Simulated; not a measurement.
# H2LaHfLi2F6, r2SCAN: a self-consistent calculation at fixed positions

Program: an electronic-structure code (development build), plane waves with its own PAW datasets. The cell is a stack of two films. It was generated, and needn't be a real material.

## Input

Lengths are in Å, energies in eV and positions fractional. Keys for the starting density, mixing and convergence are left out.

```yaml
crystal:
  lattice:
    - [4.330688, 0.021651, -0.036962]
    - [2.146592, -3.741622, 0.012024]
    - [-0.075654, -0.072096, 8.945868]
  atoms:
    - { symbol: H, position: [0.675608, 0.140854, 0.211686] }
    - { symbol: H, position: [0.002482, 0.466389, 0.071702] }
    - { symbol: La, position: [0.339775, 0.811124, 0.147934] }
    - { symbol: Hf, position: [0.49537, 0.039953, 0.716665] }
    - { symbol: Li, position: [0.834204, 0.358315, 0.401102] }
    - { symbol: Li, position: [0.162365, 0.703386, 0.402322] }
    - { symbol: F, position: [0.827365, 0.038061, 0.873974] }
    - { symbol: F, position: [0.499888, 0.712145, 0.871693] }
    - { symbol: F, position: [0.176241, 0.356916, 0.873955] }
    - { symbol: F, position: [0.829008, 0.708136, 0.555923] }
    - { symbol: F, position: [0.498718, 0.361475, 0.556629] }
    - { symbol: F, position: [0.173487, 0.037361, 0.553723] }
kpoints:
  mp_grid: { grid: [5, 5, 2], shift: [0.0, 0.0, 0.5] }
magnetization:
  spin_polarized: false
scf:
  occupations: { method: fermi_dirac }
  lower_state_search: "off"
hamiltonian:
  pseudopotentials: { kind: paw }
  xc: r2scan
basis:
  ecutwfc: 500
```

## Result

- Free energy: -27308.8028 eV per cell, -2275.7336 eV per atom (its zero depends on the PAW datasets)
- Energy extrapolated to zero smearing: -27308.7485 eV per cell
- Valence electrons: 87
- k-points at the start of the run: 25
- Spin: not polarised

Electrons near each atom are the smooth valence density's integral over a sphere (radii in Å: H 0.66, La 1.40, Hf 1.40, Li 1.40, F 0.96). The spheres may overlap, only waves up to 11 Å⁻¹ are summed, and the values aren't ionic charges.

| Atom | Electrons |
|---|---|
| H 1 | 0.63 |
| H 2 | 0.59 |
| La 3 | 8.11 |
| Hf 4 | 24.47 |
| Li 5 | 3.13 |
| Li 6 | 3.19 |
| F 7 | 6.76 |
| F 8 | 6.79 |
| F 9 | 6.77 |
| F 10 | 6.80 |
| F 11 | 6.82 |
| F 12 | 6.82 |

Long-wave Fourier components of the smooth valence density, as its integral over the cell times exp(-iG·r), in electrons:

| h k l | d, Å | Re | Im |
|---|---|---|---|
| 0 0 1 | 8.944 | -7.55 | 33.5 |
| 0 0 2 | 4.472 | -5.64 | -4.87 |
| 1 0 0 | 3.766 | -20.6 | -4.44 |
| 0 1 0 | 3.752 | 19.7 | -0.88 |
| 1 1 0 | 3.735 | -15.4 | 0.34 |
| 1 0 -1 | 3.500 | 3.42 | 16.0 |
| 0 1 1 | 3.480 | 6.15 | 20.9 |
| 1 1 -1 | 3.454 | 10.2 | 18.6 |
| 1 0 1 | 3.443 | -0.60 | -20.2 |
| 0 1 -1 | 3.440 | -9.57 | -14.8 |
| 1 1 1 | 3.438 | -3.37 | -24.7 |
| 0 0 3 | 2.981 | -13.8 | 7.07 |
| 1 0 -2 | 2.914 | 20.2 | -9.31 |
| 0 1 2 | 2.897 | -15.1 | -5.51 |

This state isn't known to be the ground state.
